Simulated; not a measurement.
# Y2F2O2, RPBE: a self-consistent calculation at fixed positions

Program: an electronic-structure code (development build), plane waves with its own PAW datasets. The cell matches entry 2106385 of the Crystallography Open Database, at 1.014 times its volume per atom.

## Input

Lengths are in Å, energies in eV and positions fractional. Keys for the starting density, mixing and convergence are left out.

```yaml
crystal:
  lattice:
    - [3.814287, 0.0, 0.0]
    - [-1.907144, 3.303271, 0.0]
    - [-1.907144, 1.10109, 6.325338]
  atoms:
    - { symbol: "Y", position: [0.2412, 0.7588, 0.7236] }
    - { symbol: "Y", position: [0.7588, 0.2412, 0.2764] }
    - { symbol: F, position: [0.372, 0.628, 0.116] }
    - { symbol: F, position: [0.628, 0.372, 0.884] }
    - { symbol: O, position: [0.117, 0.883, 0.351] }
    - { symbol: O, position: [0.883, 0.117, 0.649] }
kpoints:
  mp_grid: { grid: [6, 6, 3], shift: [0.0, 0.0, 0.5] }
magnetization:
  spin_polarized: false
scf:
  occupations: { method: fermi_dirac }
  lower_state_search: "off"
hamiltonian:
  pseudopotentials: { kind: paw }
  xc: rpbe
basis:
  ecutwfc: 420
```

## Result

- Free energy: -10482.4617 eV per cell, -1747.0769 eV per atom (its zero depends on the PAW datasets)
- Energy extrapolated to zero smearing: -10482.4617 eV per cell
- Valence electrons: 48
- k-points at the start of the run: 34
- Spin: not polarised

Electrons near each atom are the smooth valence density's integral over a sphere (radii in Å: Y 1.40, F 0.96, O 0.95). The spheres may overlap, only waves up to 11 Å⁻¹ are summed, and the values aren't ionic charges.

| Atom | Electrons |
|---|---|
| Y 1 | 8.95 |
| Y 2 | 8.95 |
| F 3 | 6.76 |
| F 4 | 6.76 |
| O 5 | 5.76 |
| O 6 | 5.76 |

Long-wave Fourier components of the smooth valence density, as its integral over the cell times exp(-iG·r), in electrons:

| h k l | d, Å | Re | Im |
|---|---|---|---|
| 0 0 1 | 6.325 | 0.19 | 0.00 |
| 0 1 0 | 3.254 | -0.10 | 0.00 |
| 1 0 0 | 3.254 | -0.10 | 0.00 |
| 1 -1 -1 | 3.254 | -0.10 | 0.00 |
| 0 0 2 | 3.163 | -12.2 | 0.00 |
| 0 1 1 | 3.120 | -10.5 | 0.00 |
| 1 0 -1 | 3.120 | -10.5 | 0.00 |
| 1 -1 0 | 3.120 | -10.5 | 0.00 |
| 1 0 1 | 2.711 | -9.71 | 0.00 |
| 1 -1 -2 | 2.711 | -9.71 | 0.00 |
| 0 1 -1 | 2.711 | -9.71 | 0.00 |
| 0 1 2 | 2.492 | 1.75 | 0.00 |
| 1 0 -2 | 2.492 | 1.75 | 0.00 |
| 1 -1 1 | 2.492 | 1.75 | 0.00 |

This state isn't known to be the ground state.
